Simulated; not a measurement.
# Sc3OsC4, PBE: a self-consistent calculation at fixed positions

Program: an electronic-structure code (development build), plane waves with its own PAW datasets. The cell is strained, with displaced atoms. It was generated, and needn't be a real material.

## Input

Lengths are in Å, energies in eV and positions fractional. Keys for the starting density, mixing and convergence are left out.

```yaml
crystal:
  lattice:
    - [0.088072, 4.348089, -0.02297]
    - [3.29002, 0.065416, -0.019127]
    - [1.724565, 2.238436, -6.029856]
  atoms:
    - { symbol: Sc, position: [0.501567, 0.992673, 0.00497] }
    - { symbol: Sc, position: [0.189154, 0.200261, 0.624808] }
    - { symbol: Sc, position: [0.821577, 0.779821, 0.369693] }
    - { symbol: Os, position: [0.999281, 0.496519, 0.989068] }
    - { symbol: C, position: [0.501084, 0.354, 0.268349] }
    - { symbol: C, position: [0.221, 0.340287, 0.259189] }
    - { symbol: C, position: [0.455342, 0.627076, 0.731572] }
    - { symbol: C, position: [0.804756, 0.660585, 0.748292] }
kpoints:
  mp_grid: { grid: [5, 6, 3], shift: [0.0, 0.0, 0.0] }
magnetization:
  spin_polarized: false
scf:
  occupations: { method: fermi_dirac }
  lower_state_search: "off"
hamiltonian:
  pseudopotentials: { kind: paw }
  xc: pbe
basis:
  ecutwfc: 420
```

## Result

- Free energy: -18797.4363 eV per cell, -2349.6795 eV per atom (its zero depends on the PAW datasets)
- Energy extrapolated to zero smearing: -18797.3888 eV per cell
- Valence electrons: 65
- k-points at the start of the run: 46
- Spin: not polarised

Electrons near each atom are the smooth valence density's integral over a sphere (radii in Å: Sc 1.40, Os 1.40, C 1.06). The spheres may overlap, only waves up to 11 Å⁻¹ are summed, and the values aren't ionic charges.

| Atom | Electrons |
|---|---|
| Sc 1 | 10.25 |
| Sc 2 | 10.23 |
| Sc 3 | 10.00 |
| Os 4 | 15.41 |
| C 5 | 4.57 |
| C 6 | 4.60 |
| C 7 | 4.07 |
| C 8 | 4.14 |

Long-wave Fourier components of the smooth valence density, as its integral over the cell times exp(-iG·r), in electrons:

| h k l | d, Å | Re | Im |
|---|---|---|---|
| 0 0 1 | 6.008 | 8.99 | 0.47 |
| 1 0 1 | 4.100 | 5.44 | 1.93 |
| 1 0 0 | 4.073 | 5.83 | -1.04 |
| 0 1 1 | 3.180 | -3.42 | -0.23 |
| 0 1 0 | 3.162 | -5.51 | 0.05 |
| 0 0 2 | 3.004 | 5.75 | 0.98 |
| 1 0 2 | 2.960 | -5.79 | 2.46 |
| 1 0 -1 | 2.930 | -4.89 | -0.38 |
| 1 1 1 | 2.674 | 1.38 | 0.07 |
| 1 -1 0 | 2.573 | 2.66 | -0.66 |
| 0 1 2 | 2.556 | -6.92 | -2.21 |
| 0 1 -1 | 2.527 | -4.73 | 0.56 |
| 1 1 2 | 2.457 | -18.3 | -2.63 |
| 1 1 0 | 2.429 | -21.2 | 0.32 |

This state isn't known to be the ground state.
